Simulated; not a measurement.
# Mg3Tl3Ce3, PBE: a self-consistent calculation at fixed positions

Program: an electronic-structure code (development build), plane waves with its own PAW datasets. The cell is strained, with displaced atoms. It was generated, and needn't be a real material.

## Input

Lengths are in Å, energies in eV and positions fractional. Keys for the starting density, mixing and convergence are left out.

```yaml
crystal:
  lattice:
    - [3.991962, 6.503302, 0.18851]
    - [-3.903844, 6.452427, 0.211031]
    - [-0.013783, 0.141173, 4.665912]
  atoms:
    - { symbol: Mg, position: [0.78179, 0.236383, 0.497105] }
    - { symbol: Mg, position: [0.273493, 0.996205, 0.476292] }
    - { symbol: Mg, position: [0.96537, 0.738322, 0.52862] }
    - { symbol: Tl, position: [0.980634, 0.013009, 0.955898] }
    - { symbol: Tl, position: [0.643489, 0.682577, 0.43981] }
    - { symbol: Tl, position: [0.311393, 0.371939, 0.537297] }
    - { symbol: Ce, position: [0.440162, 0.590061, 0.957183] }
    - { symbol: Ce, position: [0.610816, 0.002082, 0.003509] }
    - { symbol: Ce, position: [0.971793, 0.455096, 0.007893] }
kpoints:
  mp_grid: { grid: [3, 3, 4], shift: [0.0, 0.5, 0.5] }
magnetization:
  spin_polarized: false
scf:
  occupations: { method: fermi_dirac, width: 0.0313 }
  lower_state_search: "off"
hamiltonian:
  pseudopotentials: { kind: paw }
  xc: pbe
basis:
  ecutwfc: 420
```

## Result

- Free energy: -59830.4903 eV per cell, -6647.8323 eV per atom (its zero depends on the PAW datasets)
- Energy extrapolated to zero smearing: -59830.4291 eV per cell
- Valence electrons: 105
- k-points at the start of the run: 18
- Spin: not polarised

Electrons near each atom are the smooth valence density's integral over a sphere (radii in Å: Mg 1.40, Tl 1.40, Ce 1.40). The spheres may overlap, only waves up to 11 Å⁻¹ are summed, and the values aren't ionic charges.

| Atom | Electrons |
|---|---|
| Mg 1 | 8.96 |
| Mg 2 | 8.92 |
| Mg 3 | 9.05 |
| Tl 4 | 11.50 |
| Tl 5 | 11.65 |
| Tl 6 | 11.46 |
| Ce 7 | 9.33 |
| Ce 8 | 9.36 |
| Ce 9 | 9.35 |

Long-wave Fourier components of the smooth valence density, as its integral over the cell times exp(-iG·r), in electrons:

| h k l | d, Å | Re | Im |
|---|---|---|---|
| 1 0 0 | 6.780 | 2.40 | 6.06 |
| 0 1 0 | 6.699 | 0.19 | 3.84 |
| 1 1 0 | 6.468 | 0.28 | -0.39 |
| 0 0 1 | 4.659 | -11.1 | 2.98 |
| 1 -1 0 | 3.948 | 10.0 | 4.08 |
| 1 1 1 | 3.895 | -0.74 | 5.92 |
| 0 1 1 | 3.893 | 6.85 | -0.81 |
| 1 0 1 | 3.888 | 7.84 | 7.23 |
| 2 1 0 | 3.806 | 6.34 | 8.47 |
| 1 0 -1 | 3.793 | 0.59 | 0.49 |
| 1 2 0 | 3.763 | 12.3 | -9.39 |
| 0 1 -1 | 3.760 | 2.59 | -0.24 |
| 1 1 -1 | 3.676 | 13.0 | -3.40 |
| 2 0 0 | 3.390 | 2.89 | 8.24 |

This state isn't known to be the ground state.
